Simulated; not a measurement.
# Cs2Au2Te2, r2SCAN: a self-consistent calculation at fixed positions

Program: an electronic-structure code (development build), plane waves with its own PAW datasets. The cell is a known structure type with other elements put in, at an estimated volume, with no exact symmetry. It was generated, and needn't be a real material.

## Input

Lengths are in Å, energies in eV and positions fractional. Keys for the starting density, mixing and convergence are left out.

```yaml
crystal:
  lattice:
    - [6.1548225, -0.00123873, 0.01983354]
    - [-0.00106162, 5.2420688, 0.00440369]
    - [0.022902, 0.00592897, 7.06188106]
  atoms:
    - { symbol: Cs, position: [0.252305, 0.488789, 0.740687] }
    - { symbol: Cs, position: [0.739153, 0.505317, 0.304703] }
    - { symbol: Au, position: [0.996227, 0.999427, 0.99833] }
    - { symbol: Au, position: [0.516275, 0.975695, 0.977499] }
    - { symbol: Te, position: [0.267253, 0.014324, 0.311033] }
    - { symbol: Te, position: [0.786353, 0.984424, 0.718523] }
kpoints:
  mp_grid: { grid: [3, 4, 3], shift: [0.5, 0.5, 0.0] }
magnetization:
  spin_polarized: false
scf:
  occupations: { method: fermi_dirac }
  lower_state_search: "off"
hamiltonian:
  pseudopotentials: { kind: paw }
  xc: r2scan
basis:
  ecutwfc: 500
```

## Result

- Free energy: -51692.7608 eV per cell, -8615.4601 eV per atom (its zero depends on the PAW datasets)
- Energy extrapolated to zero smearing: -51692.7608 eV per cell
- Valence electrons: 88
- k-points at the start of the run: 18
- Spin: not polarised

Electrons near each atom are the smooth valence density's integral over a sphere (radii in Å: Cs 1.40, Au 1.40, Te 1.40). The spheres may overlap, only waves up to 11 Å⁻¹ are summed, and the values aren't ionic charges.

| Atom | Electrons |
|---|---|
| Cs 1 | 6.69 |
| Cs 2 | 6.68 |
| Au 3 | 18.01 |
| Au 4 | 17.93 |
| Te 5 | 14.11 |
| Te 6 | 14.40 |

Long-wave Fourier components of the smooth valence density, as the integral over the cell of the density times exp(-iG·r), in electrons:

| h k l | d, Å | Re | Im |
|---|---|---|---|
| 0 0 1 | 7.062 | 23.4 | 3.74 |
| 1 0 0 | 6.155 | 1.17 | 1.76 |
| 0 1 0 | 5.242 | 46.3 | 2.39 |
| 1 0 1 | 4.655 | -13.1 | 5.03 |
| 1 0 -1 | 4.625 | 13.6 | 0.37 |
| 0 1 1 | 4.213 | 22.3 | 4.95 |
| 0 1 -1 | 4.206 | 26.2 | -0.15 |
| 1 -1 0 | 3.992 | 4.79 | 3.28 |
| 1 1 0 | 3.990 | -0.87 | -0.21 |
| 0 0 2 | 3.531 | 1.35 | 9.46 |
| 1 1 1 | 3.482 | -26.6 | 3.81 |
| 1 -1 1 | 3.479 | -27.6 | 8.42 |
| 1 -1 -1 | 3.471 | 27.2 | 4.83 |
| 1 1 -1 | 3.466 | 27.7 | 1.36 |

This state isn't known to be the ground state.
